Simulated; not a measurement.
# ErInRh4, a composed functional: a self-consistent calculation at fixed positions

Program: an electronic-structure code (development build), plane waves with its own PAW datasets. The cell is a known structure type with other elements put in, then strained and with its atoms displaced. It was generated, and needn't be a real material.

## Input

Lengths are in Å, energies in eV and positions fractional. Keys for the starting density, mixing and convergence are left out.

```yaml
crystal:
  lattice:
    - [-0.033429, 3.635373, 3.689]
    - [3.652956, -0.01539, 3.67096]
    - [3.615452, 3.57983, 0.022114]
  atoms:
    - { symbol: Er, position: [0.756487, 0.775932, 0.734863] }
    - { symbol: In, position: [0.012582, 0.03526, 0.980892] }
    - { symbol: Rh, position: [0.404553, 0.360038, 0.388019] }
    - { symbol: Rh, position: [0.830134, 0.346783, 0.407268] }
    - { symbol: Rh, position: [0.320718, 0.415055, 0.818467] }
    - { symbol: Rh, position: [0.346384, 0.85065, 0.381007] }
kpoints:
  mp_grid: { grid: [4, 4, 4], shift: [0.5, 0.0, 0.0] }
magnetization:
  spin_polarized: false
scf:
  occupations: { method: fermi_dirac }
  lower_state_search: standard
hamiltonian:
  pseudopotentials: { kind: paw }
  xc: { exchange: r2scan, correlation: pbe }
basis:
  ecutwfc: 500
```

## Result

- Free energy: -43364.2631 eV per cell, -7227.3772 eV per atom (its zero depends on the PAW datasets)
- Valence electrons: 103
- Spin: not polarised

Electrons near each atom are the smooth valence density's integral over a sphere (radii in Å: Er 1.40, In 1.40, Rh 1.40). The spheres may overlap, only waves up to 11 Å⁻¹ are summed, and the values aren't ionic charges.

| Atom | Electrons |
|---|---|
| Er 1 | 20.24 |
| In 2 | 11.57 |
| Rh 3 | 17.05 |
| Rh 4 | 16.81 |
| Rh 5 | 17.06 |
| Rh 6 | 16.78 |

Long-wave Fourier components of the smooth valence density, as its integral over the cell times exp(-iG·r), in electrons:

| h k l | d, Å | Re | Im |
|---|---|---|---|
| 1 0 0 | 4.250 | -7.60 | -2.21 |
| 0 1 0 | 4.222 | -7.51 | -2.17 |
| 1 1 1 | 4.198 | -20.6 | -12.4 |
| 0 0 1 | 4.164 | -17.6 | 5.53 |
| 1 1 0 | 3.669 | 2.04 | 2.54 |
| 0 1 1 | 3.650 | -4.61 | 0.36 |
| 1 0 1 | 3.615 | 2.91 | 1.82 |
| 1 -1 0 | 2.594 | 17.4 | 3.94 |
| 1 2 1 | 2.589 | 18.4 | -3.67 |
| 2 1 1 | 2.589 | 17.2 | 5.73 |
| 1 0 -1 | 2.586 | 20.0 | -6.25 |
| 0 1 -1 | 2.561 | 19.5 | 3.11 |
| 1 1 2 | 2.544 | 22.0 | -2.01 |
| 2 1 0 | 2.218 | 13.7 | -20.8 |

This state isn't known to be the ground state.
